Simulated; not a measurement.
# SiCu2MgO12, PBE: a self-consistent calculation at fixed positions

Program: an electronic-structure code (development build), plane waves with its own PAW datasets. The cell is a known structure type with other elements put in, then strained and with its atoms displaced. It was generated, and needn't be a real material.

## Input

Lengths are in Å, energies in eV and positions fractional. Keys for the starting density, mixing and convergence are left out.

```yaml
crystal:
  lattice:
    - [2.58822, 4.487125, -0.000167]
    - [-2.581719, 4.483372, -0.000429]
    - [0.000479, -0.00063, 9.458438]
  atoms:
    - { symbol: Si, position: [0.994327, 0.9923, 0.001912] }
    - { symbol: Cu, position: [0.342273, 0.325387, 0.007172] }
    - { symbol: Cu, position: [0.660758, 0.6727, 0.995999] }
    - { symbol: Mg, position: [0.012622, 0.988281, 0.501243] }
    - { symbol: O, position: [0.297031, 0.710189, 0.097756] }
    - { symbol: O, position: [0.005975, 0.301739, 0.084544] }
    - { symbol: O, position: [0.67486, 0.997459, 0.097707] }
    - { symbol: O, position: [0.006528, 0.683668, 0.907047] }
    - { symbol: O, position: [0.682766, 0.318199, 0.889176] }
    - { symbol: O, position: [0.314152, 0.015115, 0.899649] }
    - { symbol: O, position: [0.30193, 0.703572, 0.389581] }
    - { symbol: O, position: [0.9892, 0.290964, 0.376979] }
    - { symbol: O, position: [0.693983, 0.013324, 0.381442] }
    - { symbol: O, position: [0.002681, 0.680969, 0.621009] }
    - { symbol: O, position: [0.685425, 0.304294, 0.618765] }
    - { symbol: O, position: [0.327038, 0.999483, 0.604196] }
kpoints:
  mp_grid: { grid: [4, 4, 2], shift: [0.0, 0.5, 0.5] }
magnetization:
  spin_polarized: false
scf:
  occupations: { method: fermi_dirac }
  lower_state_search: "off"
hamiltonian:
  pseudopotentials: { kind: paw }
  xc: pbe
basis:
  ecutwfc: 420
```

## Result

- Free energy: -22583.9672 eV per cell, -1411.4979 eV per atom (its zero depends on the PAW datasets)
- Energy extrapolated to zero smearing: -22583.5715 eV per cell
- Valence electrons: 124
- k-points at the start of the run: 16
- Spin: not polarised

Electrons near each atom are the smooth valence density's integral over a sphere (radii in Å: Si 1.40, Cu 1.40, Mg 1.40, O 0.95). The spheres may overlap, only waves up to 11 Å⁻¹ are summed, and the values aren't ionic charges.

| Atom | Electrons |
|---|---|
| Si 1 | 5.37 |
| Cu 2 | 19.16 |
| Cu 3 | 19.02 |
| Mg 4 | 10.78 |
| O 5 | 5.60 |
| O 6 | 5.59 |
| O 7 | 5.58 |
| O 8 | 5.58 |
| O 9 | 5.47 |
| O 10 | 5.50 |
| O 11 | 5.20 |
| O 12 | 5.16 |
| O 13 | 5.15 |
| O 14 | 5.15 |
| O 15 | 5.14 |
| O 16 | 5.16 |

Long-wave Fourier components of the smooth valence density, as its integral over the cell times exp(-iG·r), in electrons:

| h k l | d, Å | Re | Im |
|---|---|---|---|
| 0 0 1 | 9.458 | 32.9 | 0.16 |
| 0 0 2 | 4.729 | 57.7 | -0.23 |
| 1 1 0 | 4.485 | -0.95 | 0.11 |
| 1 0 0 | 4.482 | -2.77 | -0.86 |
| 0 1 0 | 4.476 | 1.78 | -0.26 |
| 1 1 -1 | 4.053 | -23.7 | 0.74 |
| 1 1 1 | 4.053 | -23.6 | -0.72 |
| 1 0 1 | 4.050 | -23.8 | -0.28 |
| 1 0 -1 | 4.050 | -21.2 | 0.65 |
| 0 1 -1 | 4.046 | -20.9 | 1.37 |
| 0 1 1 | 4.046 | -21.7 | -2.26 |
| 1 1 -2 | 3.255 | -8.55 | -2.77 |
| 1 1 2 | 3.254 | -3.80 | 1.03 |
| 1 0 2 | 3.253 | -8.36 | -1.39 |

This state isn't known to be the ground state.
